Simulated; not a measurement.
# Cu2F6K2, PBE +U: a self-consistent calculation at fixed positions

Program: an electronic-structure code (development build), plane waves with its own PAW datasets. The cell is a known structure type with other elements put in, at an estimated volume. It was generated, and needn't be a real material.

## Input

Lengths are in Å, energies in eV and positions fractional. Keys for the starting density, mixing and convergence are left out.

```yaml
crystal:
  lattice:
    - [0.0, 4.17337084, 4.17337084]
    - [4.17337084, 0.0, 4.17337084]
    - [4.17337084, 4.17337084, 0.0]
  atoms:
    - { symbol: Cu, position: [0.0, 0.0, 0.0], spin: 1.0 }
    - { symbol: Cu, position: [0.5, 0.5, 0.5], spin: -1.0 }
    - { symbol: F, position: [0.75, 0.25, 0.25] }
    - { symbol: F, position: [0.25, 0.75, 0.75] }
    - { symbol: F, position: [0.25, 0.75, 0.25] }
    - { symbol: F, position: [0.75, 0.25, 0.75] }
    - { symbol: F, position: [0.25, 0.25, 0.75] }
    - { symbol: F, position: [0.75, 0.75, 0.25] }
    - { symbol: K, position: [0.25, 0.25, 0.25] }
    - { symbol: K, position: [0.75, 0.75, 0.75] }
kpoints:
  mp_grid: { grid: [4, 4, 4], shift: [0.0, 0.0, 0.0] }
magnetization:
  spin_polarized: true
scf:
  occupations: { method: fermi_dirac }
hamiltonian:
  pseudopotentials: { kind: paw }
  xc: pbe
  hubbard:
    projectors: all-electron-ortho-atomic
    sites: [{ species: Cu, l: d, u_eff: 3.78 }]
basis:
  ecutwfc: 420
```

## Result

- Free energy: -21178.5995 eV per cell, -2117.8600 eV per atom (its zero depends on the PAW datasets)
- Energy extrapolated to zero smearing: -21178.5974 eV per cell
- Valence electrons: 98
- k-points at the start of the run: 36 (the crystal's symmetry wasn't imposed)
- Spin: collinear
- Total spin moment of the cell: about 0.0 μB

Electrons near each atom are the smooth valence density's integral over a sphere (radii in Å: Cu 1.40, F 0.96, K 1.40). The spheres may overlap, only waves up to 11 Å⁻¹ are summed, and the values aren't ionic charges. The spin moments are the program's own, from other spheres that don't overlap.

| Atom | Electrons | Spin moment, μB |
|---|---|---|
| Cu 1 | 18.34 | 0.72 |
| Cu 2 | 18.34 | -0.72 |
| F 3 | 6.69 | -0.06 |
| F 4 | 6.69 | -0.06 |
| F 5 | 6.69 | 0.00 |
| F 6 | 6.69 | 0.00 |
| F 7 | 6.69 | 0.06 |
| F 8 | 6.69 | 0.06 |
| K 9 | 7.74 | 0.00 |
| K 10 | 7.74 | 0.00 |

Long-wave Fourier components of the smooth valence density, as the integral over the cell of the density times exp(-iG·r), in electrons:

| h k l | d, Å | Re | Im |
|---|---|---|---|
| 0 1 1 | 4.173 | 31.9 | 0.00 |
| 1 0 1 | 4.173 | 31.8 | 0.00 |
| 1 1 0 | 4.173 | 31.9 | 0.00 |
| 0 1 -1 | 2.951 | 27.5 | 0.00 |
| 1 0 -1 | 2.951 | 27.5 | 0.00 |
| 1 1 2 | 2.951 | 27.5 | 0.00 |
| 1 2 1 | 2.951 | 27.5 | 0.00 |
| 1 -1 0 | 2.951 | 27.5 | 0.00 |
| 2 1 1 | 2.951 | 27.5 | 0.00 |
| 0 1 2 | 2.517 | -0.08 | 0.00 |
| 0 2 1 | 2.517 | -0.08 | 0.00 |
| 1 2 2 | 2.517 | -0.08 | 0.00 |
| 1 -1 -1 | 2.517 | -0.08 | 0.00 |
| 1 1 -1 | 2.517 | 0.08 | 0.00 |

This state isn't known to be the ground state.
